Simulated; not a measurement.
# F6Br2, a composed functional: a self-consistent calculation at fixed positions

Program: an electronic-structure code (development build), plane waves with its own PAW datasets. The cell is a known structure type with other elements put in, at an estimated volume, with no exact symmetry. It was generated, and needn't be a real material.

## Input

Lengths are in Å, energies in eV and positions fractional. Keys for the starting density, mixing and convergence are left out.

```yaml
crystal:
  lattice:
    - [2.57987614, 3.45797499, -0.03650788]
    - [2.68226368, -3.53247057, 0.08038147]
    - [-0.05467837, 0.10599252, -7.08946282]
  atoms:
    - { symbol: F, position: [0.114276, 0.874901, 0.028737] }
    - { symbol: F, position: [0.870308, 0.116197, 0.522114] }
    - { symbol: F, position: [0.563076, 0.433362, 0.787172] }
    - { symbol: F, position: [0.429666, 0.534523, 0.281484] }
    - { symbol: F, position: [0.242507, 0.759189, 0.695752] }
    - { symbol: F, position: [0.754321, 0.24339, 0.191308] }
    - { symbol: Br, position: [0.336326, 0.655131, 0.927116] }
    - { symbol: Br, position: [0.65352, 0.346203, 0.436599] }
kpoints:
  mp_grid: { grid: [4, 4, 3], shift: [0.5, 0.5, 0.0] }
magnetization:
  spin_polarized: false
scf:
  occupations: { method: fermi_dirac }
  lower_state_search: "off"
hamiltonian:
  pseudopotentials: { kind: paw }
  xc:
    exchange: { pbe: { weight: 1.0, kappa: 0.894, mu: 0.201 } }
    correlation: lda
basis:
  ecutwfc: 420
```

## Result

- Free energy: -10514.5256 eV per cell, -1314.3157 eV per atom (its zero depends on the PAW datasets)
- Energy extrapolated to zero smearing: -10514.5255 eV per cell
- Valence electrons: 56
- k-points at the start of the run: 24
- Spin: not polarised

Electrons near each atom are the smooth valence density's integral over a sphere (radii in Å: F 0.96, Br 1.40). The spheres may overlap, only waves up to 11 Å⁻¹ are summed, and the values aren't ionic charges.

| Atom | Electrons |
|---|---|
| F 1 | 6.78 |
| F 2 | 6.77 |
| F 3 | 6.73 |
| F 4 | 6.72 |
| F 5 | 6.67 |
| F 6 | 6.64 |
| Br 7 | 7.23 |
| Br 8 | 7.03 |

Long-wave Fourier components of the smooth valence density, as its integral over the cell times exp(-iG·r), in electrons:

| h k l | d, Å | Re | Im |
|---|---|---|---|
| 0 0 1 | 7.086 | 0.24 | 0.01 |
| 0 1 0 | 4.261 | -6.71 | -0.95 |
| 1 0 0 | 4.146 | -6.24 | 0.05 |
| 0 1 -1 | 3.703 | 8.17 | 8.03 |
| 0 1 1 | 3.602 | -8.66 | 8.35 |
| 1 0 1 | 3.588 | 7.59 | -8.18 |
| 1 0 -1 | 3.568 | -6.91 | -7.71 |
| 0 0 2 | 3.543 | -3.98 | -1.32 |
| 1 -1 0 | 3.493 | -4.79 | -0.96 |
| 1 -1 1 | 3.173 | 4.24 | -8.16 |
| 1 -1 -1 | 3.095 | -4.37 | -6.55 |
| 0 1 -2 | 2.767 | 13.5 | 9.30 |
| 1 0 2 | 2.702 | 13.8 | -7.19 |
| 1 0 -2 | 2.685 | 13.3 | 9.08 |

This state isn't known to be the ground state.
